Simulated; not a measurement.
# EuHg, a composed functional: a self-consistent calculation at fixed positions

Program: an electronic-structure code (development build), plane waves with its own PAW datasets. The cell is a known structure type with other elements put in, at an estimated volume. It was generated, and needn't be a real material.

## Input

Lengths are in Å, energies in eV and positions fractional. Keys for the starting density, mixing and convergence are left out.

```yaml
crystal:
  lattice:
    - [3.824762, 0.0, 0.0]
    - [0.0, 3.824762, 0.0]
    - [0.0, 0.0, 3.824762]
  atoms:
    - { symbol: Eu, position: [0.0, 0.0, 0.0] }
    - { symbol: Hg, position: [0.5, 0.5, 0.5] }
kpoints:
  mp_grid: { grid: [3, 3, 3], shift: [0, 0, 0] }
magnetization:
  spin_polarized: false
scf:
  occupations: { method: fermi_dirac }
hamiltonian:
  pseudopotentials: { kind: paw }
  xc:
    exchange: pbe
    correlation: pbe
    exx: { coeff: 0.112, omega: 0.157 }
basis:
  ecutwfc: 420
```

## Result

The hybrid ran on the mesh above. Its free energy and density were then corrected to a 5×5×5 mesh, by adding the change that a PBE run showed between the two meshes.

- Free energy: -22575.7121 eV per cell, -11287.8561 eV per atom (its zero depends on the PAW datasets)
- Valence electrons: 37
- Spin: not polarised

Electrons near each atom are the smooth valence density's integral over a sphere (radii in Å: Eu 1.40, Hg 1.40). The spheres may overlap, only waves up to 11 Å⁻¹ are summed, and the values aren't ionic charges.

| Atom | Electrons |
|---|---|
| Eu 1 | 14.64 |
| Hg 2 | 18.64 |

Long-wave Fourier components of the smooth valence density, as its integral over the cell times exp(-iG·r), in electrons:

| h k l | d, Å | Re | Im |
|---|---|---|---|
| 0 0 1 | 3.825 | -3.34 | 0.00 |
| 0 1 0 | 3.825 | -3.34 | 0.00 |
| 1 0 0 | 3.825 | -3.34 | 0.00 |
| 0 1 1 | 2.704 | 20.0 | 0.00 |
| 0 1 -1 | 2.704 | 20.0 | 0.00 |
| 1 0 1 | 2.704 | 20.0 | 0.00 |
| 1 0 -1 | 2.704 | 20.0 | 0.00 |
| 1 1 0 | 2.704 | 20.0 | 0.00 |
| 1 -1 0 | 2.704 | 20.0 | 0.00 |
| 1 1 1 | 2.208 | -1.94 | 0.00 |
| 1 1 -1 | 2.208 | -1.94 | 0.00 |
| 1 -1 1 | 2.208 | -1.94 | 0.00 |
| 1 -1 -1 | 2.208 | -1.94 | 0.00 |
| 0 0 2 | 1.912 | 12.6 | 0.00 |

This state isn't known to be the ground state.
